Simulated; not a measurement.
# HgTiCr2S4, r2SCAN: a self-consistent calculation at fixed positions

Program: an electronic-structure code (development build), plane waves with its own PAW datasets. The cell is a known structure type with other elements put in, at an estimated volume. It was generated, and needn't be a real material.

## Input

Lengths are in Å, energies in eV and positions fractional. Keys for the starting density, mixing and convergence are left out.

```yaml
crystal:
  lattice:
    - [0.0, 5.49263353, 0.0]
    - [5.49263353, 0.0, 0.0]
    - [2.74631677, 2.74631677, -5.34517306]
  atoms:
    - { symbol: Hg, position: [0.0, 0.0, 0.0] }
    - { symbol: Ti, position: [0.5, 0.5, 0.0] }
    - { symbol: Cr, position: [0.25, 0.75, 0.5] }
    - { symbol: Cr, position: [0.75, 0.25, 0.5] }
    - { symbol: S, position: [0.60342, 0.60342, 0.27356] }
    - { symbol: S, position: [0.39658, 0.87698, 0.72644] }
    - { symbol: S, position: [0.12302, 0.12302, 0.27356] }
    - { symbol: S, position: [0.87698, 0.39658, 0.72644] }
kpoints:
  mp_grid: { grid: [4, 4, 4], shift: [0.0, 0.0, 0.0] }
magnetization:
  spin_polarized: false
scf:
  occupations: { method: fermi_dirac }
  lower_state_search: "off"
hamiltonian:
  pseudopotentials: { kind: paw }
  xc: r2scan
basis:
  ecutwfc: 500
```

## Result

- Free energy: -26722.8944 eV per cell, -3340.3618 eV per atom (its zero depends on the PAW datasets)
- Energy extrapolated to zero smearing: -26722.7191 eV per cell
- Valence electrons: 84
- k-points at the start of the run: 13
- Spin: not polarised

Electrons near each atom are the smooth valence density's integral over a sphere (radii in Å: Hg 1.40, Ti 1.40, Cr 1.40, S 1.32). The spheres may overlap, only waves up to 11 Å⁻¹ are summed, and the values aren't ionic charges.

| Atom | Electrons |
|---|---|
| Hg 1 | 18.72 |
| Ti 2 | 10.96 |
| Cr 3 | 13.53 |
| Cr 4 | 13.53 |
| S 5 | 5.59 |
| S 6 | 5.59 |
| S 7 | 5.59 |
| S 8 | 5.59 |

Long-wave Fourier components of the smooth valence density, as its integral over the cell times exp(-iG·r), in electrons:

| h k l | d, Å | Re | Im |
|---|---|---|---|
| 0 0 1 | 5.345 | -0.12 | 0.00 |
| 0 1 0 | 4.886 | 6.16 | 0.00 |
| 0 1 1 | 4.886 | 6.16 | 0.00 |
| 1 0 0 | 4.886 | 6.16 | 0.00 |
| 1 0 1 | 4.886 | 6.16 | 0.00 |
| 1 1 1 | 3.884 | 1.90 | 0.00 |
| 1 -1 0 | 3.884 | 1.90 | 0.00 |
| 1 1 0 | 3.142 | 39.7 | -11.2 |
| 1 1 2 | 3.142 | 39.7 | 11.2 |
| 1 -1 1 | 3.142 | 39.7 | -11.2 |
| 1 -1 -1 | 3.142 | 39.7 | 11.2 |
| 0 1 2 | 2.989 | 5.80 | 0.00 |
| 0 1 -1 | 2.989 | 5.80 | 0.00 |
| 1 0 2 | 2.989 | 5.80 | 0.00 |

This state isn't known to be the ground state.
